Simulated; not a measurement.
# Ba3Er4O9, PBE: a self-consistent calculation at fixed positions

Program: an electronic-structure code (development build), plane waves with its own PAW datasets. The cell is strained, with displaced atoms. It was generated, and needn't be a real material.

## Input

Lengths are in Å, energies in eV and positions fractional. Keys for the starting density, mixing and convergence are left out.

```yaml
crystal:
  lattice:
    - [3.087703, 5.286596, 0.047105]
    - [-3.050827, 5.265306, -0.096997]
    - [0.18563, -3.556861, 8.276704]
  atoms:
    - { symbol: Ba, position: [0.973871, 0.021909, 0.983939] }
    - { symbol: Ba, position: [0.176215, 0.185363, 0.485419] }
    - { symbol: Ba, position: [0.564189, 0.599726, 0.713084] }
    - { symbol: Er, position: [0.430593, 0.431028, 0.304429] }
    - { symbol: Er, position: [0.865518, 0.788272, 0.567797] }
    - { symbol: Er, position: [0.712219, 0.764437, 0.228314] }
    - { symbol: Er, position: [0.309553, 0.354329, 0.89649] }
    - { symbol: O, position: [0.172328, 0.015929, 0.751184] }
    - { symbol: O, position: [0.565537, 0.170111, 0.737202] }
    - { symbol: O, position: [0.989637, 0.576997, 0.763042] }
    - { symbol: O, position: [0.148212, 0.568773, 0.420814] }
    - { symbol: O, position: [0.70431, 0.141447, 0.425556] }
    - { symbol: O, position: [0.538048, 0.736076, 0.407017] }
    - { symbol: O, position: [0.046767, 0.438435, 0.088572] }
    - { symbol: O, position: [0.600962, 0.091775, 0.109178] }
    - { symbol: O, position: [0.491122, 0.567422, 0.094935] }
kpoints:
  mp_grid: { grid: [4, 4, 2], shift: [0.5, 0.5, 0.0] }
magnetization:
  spin_polarized: false
scf:
  occupations: { method: fermi_dirac }
  lower_state_search: "off"
hamiltonian:
  pseudopotentials: { kind: paw }
  xc: pbe
basis:
  ecutwfc: 420
```

## Result

- Free energy: -71318.9895 eV per cell, -4457.4368 eV per atom (its zero depends on the PAW datasets)
- Energy extrapolated to zero smearing: -71317.8634 eV per cell
- Valence electrons: 172
- k-points at the start of the run: 16
- Spin: not polarised

Electrons near each atom are the smooth valence density's integral over a sphere (radii in Å: Ba 1.40, Er 1.40, O 0.95). The spheres may overlap, only waves up to 11 Å⁻¹ are summed, and the values aren't ionic charges.

| Atom | Electrons |
|---|---|
| Ba 1 | 7.42 |
| Ba 2 | 7.46 |
| Ba 3 | 7.46 |
| Er 4 | 20.56 |
| Er 5 | 20.29 |
| Er 6 | 20.24 |
| Er 7 | 20.37 |
| O 8 | 5.58 |
| O 9 | 5.67 |
| O 10 | 5.74 |
| O 11 | 5.78 |
| O 12 | 5.65 |
| O 13 | 5.76 |
| O 14 | 5.57 |
| O 15 | 5.61 |
| O 16 | 5.69 |

Long-wave Fourier components of the smooth valence density, as its integral over the cell times exp(-iG·r), in electrons:

| h k l | d, Å | Re | Im |
|---|---|---|---|
| 0 0 1 | 8.253 | -9.15 | -11.6 |
| 1 0 0 | 5.240 | -17.6 | 5.87 |
| 1 1 -1 | 5.170 | 1.25 | -1.10 |
| 0 1 0 | 5.122 | -22.5 | 8.61 |
| 0 1 -1 | 4.944 | -17.4 | -34.6 |
| 1 1 0 | 4.836 | -25.1 | 41.6 |
| 1 0 -1 | 4.824 | -22.5 | -39.8 |
| 0 0 2 | 4.126 | -10.4 | 8.14 |
| 1 0 1 | 4.109 | 9.47 | 7.41 |
| 1 1 -2 | 4.035 | 15.1 | -4.91 |
| 0 1 1 | 3.932 | 5.03 | -10.4 |
| 0 1 -2 | 3.699 | -15.2 | 9.53 |
| 1 1 1 | 3.593 | -0.09 | -5.54 |
| 1 0 -2 | 3.561 | -7.21 | 8.24 |

This state isn't known to be the ground state.
